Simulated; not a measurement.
# Na2Zr2O6, HSE06: a self-consistent calculation at fixed positions

Program: an electronic-structure code (development build), plane waves with its own PAW datasets. The cell is a known structure type with other elements put in, at an estimated volume. It was generated, and needn't be a real material.

## Input

Lengths are in Å, energies in eV and positions fractional. Keys for the starting density, mixing and convergence are left out.

```yaml
crystal:
  lattice:
    - [2.528964, 4.380293, 0.0]
    - [-2.528964, 4.380293, 0.0]
    - [0.0, -2.920192, 5.067154]
  atoms:
    - { symbol: Na, position: [0.6391, 0.6391, 0.9173] }
    - { symbol: Na, position: [0.3609, 0.3609, 0.0827] }
    - { symbol: Zr, position: [0.83904, 0.83904, 0.51712] }
    - { symbol: Zr, position: [0.16096, 0.16096, 0.48288] }
    - { symbol: O, position: [0.8099, 0.0413, 0.2914] }
    - { symbol: O, position: [0.4402, 0.8099, 0.2914] }
    - { symbol: O, position: [0.0413, 0.4402, 0.2914] }
    - { symbol: O, position: [0.1901, 0.9587, 0.7086] }
    - { symbol: O, position: [0.5598, 0.1901, 0.7086] }
    - { symbol: O, position: [0.9587, 0.5598, 0.7086] }
kpoints:
  mp_grid: { grid: [3, 3, 2], shift: [0, 0, 0] }
magnetization:
  spin_polarized: false
scf:
  occupations: { method: fermi_dirac }
hamiltonian:
  pseudopotentials: { kind: paw }
  xc: hse06
basis:
  ecutwfc: 420
```

## Result

The hybrid ran on the mesh above. Its free energy and density were then corrected to a 4×4×4 mesh, by adding the change that a PBE run showed between the two meshes.

- Free energy: -14749.9906 eV per cell, -1474.9991 eV per atom (its zero depends on the PAW datasets)
- Valence electrons: 78
- k-points at the start of the run: 10
- Spin: not polarised

Electrons near each atom are the smooth valence density's integral over a sphere (radii in Å: Na 1.40, Zr 1.40, O 0.95). The spheres may overlap, only waves up to 11 Å⁻¹ are summed, and the values aren't ionic charges.

| Atom | Electrons |
|---|---|
| Na 1 | 8.57 |
| Na 2 | 8.57 |
| Zr 3 | 12.04 |
| Zr 4 | 12.04 |
| O 5 | 5.87 |
| O 6 | 5.87 |
| O 7 | 5.87 |
| O 8 | 5.87 |
| O 9 | 5.87 |
| O 10 | 5.87 |

Long-wave Fourier components of the smooth valence density, as its integral over the cell times exp(-iG·r), in electrons:

| h k l | d, Å | Re | Im |
|---|---|---|---|
| 0 0 1 | 5.067 | -12.6 | 0.00 |
| 0 1 0 | 4.209 | 3.13 | 0.00 |
| 1 0 0 | 4.209 | 3.12 | 0.00 |
| 1 1 -1 | 4.209 | 3.13 | 0.00 |
| 0 1 -1 | 3.795 | -13.1 | 0.00 |
| 1 0 -1 | 3.795 | -13.1 | 0.00 |
| 1 1 0 | 3.795 | -13.1 | 0.00 |
| 0 1 1 | 2.871 | -17.6 | 0.00 |
| 1 0 1 | 2.871 | -17.6 | 0.00 |
| 1 1 -2 | 2.871 | -17.6 | 0.00 |
| 0 0 2 | 2.534 | -4.99 | 0.00 |
| 1 2 -1 | 2.529 | 11.0 | 0.00 |
| 1 -1 0 | 2.529 | 11.0 | 0.00 |
| 2 1 -1 | 2.529 | 11.0 | 0.00 |

This state isn't known to be the ground state.
